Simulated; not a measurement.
# MgPdYb2, a composed functional: a self-consistent calculation at fixed positions

Program: an electronic-structure code (development build), plane waves with its own PAW datasets. The system is an isolated atom, molecule or cluster in a periodic box.

## Input

Lengths are in Å, energies in eV and positions fractional. Keys for the starting density, mixing and convergence are left out.

```yaml
crystal:
  lattice:
    - [12.375196, 0.0, 0.0]
    - [0.0, 12.375196, 0.0]
    - [0.0, 0.0, 12.375196]
  atoms:
    - { symbol: Mg, position: [0.5, 0.5, 0.5] }
    - { symbol: Pd, position: [0.287238609, 0.5, 0.456058263], spin: 1 }
    - { symbol: Yb, position: [0.402477455, 0.666275681, 0.324033076], spin: 1 }
    - { symbol: Yb, position: [0.402477455, 0.333724319, 0.324033076], spin: 1 }
kpoints:
  mp_grid: { grid: [1, 1, 1], shift: [0.0, 0.0, 0.0] }
magnetization:
  spin_polarized: true
scf:
  occupations: { method: fermi_dirac, width: 0.0634 }
hamiltonian:
  pseudopotentials: { kind: paw }
  xc: { exchange: { rpbe: 0.51, rpw86: 0.49 }, correlation: pbe }
basis:
  ecutwfc: 420
```

## Result

- Free energy: -36595.0431 eV per cell, -9148.7608 eV per atom (its zero depends on the PAW datasets)
- Energy extrapolated to zero smearing: -36594.9607 eV per cell
- Valence electrons: 76
- k-points at the start of the run: 1
- Spin: collinear
- Total spin moment of the cell: about 1.3 μB

Electrons near each atom are the smooth valence density's integral over a sphere (radii in Å: Mg 1.40, Pd 1.40, Yb 1.40). The spheres may overlap, only waves up to 11 Å⁻¹ are summed, and the values aren't ionic charges. The spin moments are the program's own, from other spheres that don't overlap.

| Atom | Electrons | Spin moment, μB |
|---|---|---|
| Mg 1 | 8.81 | 0.08 |
| Pd 2 | 17.09 | 0.12 |
| Yb 3 | 21.95 | 0.07 |
| Yb 4 | 21.95 | 0.07 |

Long-wave Fourier components of the smooth valence density, as its integral over the cell times exp(-iG·r), in electrons:

| h k l | d, Å | Re | Im |
|---|---|---|---|
| 0 0 1 | 12.375 | -47.5 | -46.2 |
| 0 1 0 | 12.375 | -50.7 | 0.00 |
| 1 0 0 | 12.375 | -51.7 | -43.8 |
| 0 1 1 | 8.751 | 36.2 | 25.0 |
| 0 1 -1 | 8.751 | 36.2 | -25.0 |
| 1 0 1 | 8.751 | 2.17 | 61.6 |
| 1 0 -1 | 8.751 | 57.5 | -6.26 |
| 1 1 0 | 8.751 | 32.0 | 29.8 |
| 1 -1 0 | 8.751 | 32.0 | 29.8 |
| 1 1 1 | 7.145 | -5.26 | -38.6 |
| 1 1 -1 | 7.145 | -36.8 | -4.13 |
| 1 -1 1 | 7.145 | -5.26 | -38.6 |
| 1 -1 -1 | 7.145 | -36.8 | -4.13 |
| 0 0 2 | 6.188 | -2.66 | 42.9 |

This state isn't known to be the ground state.
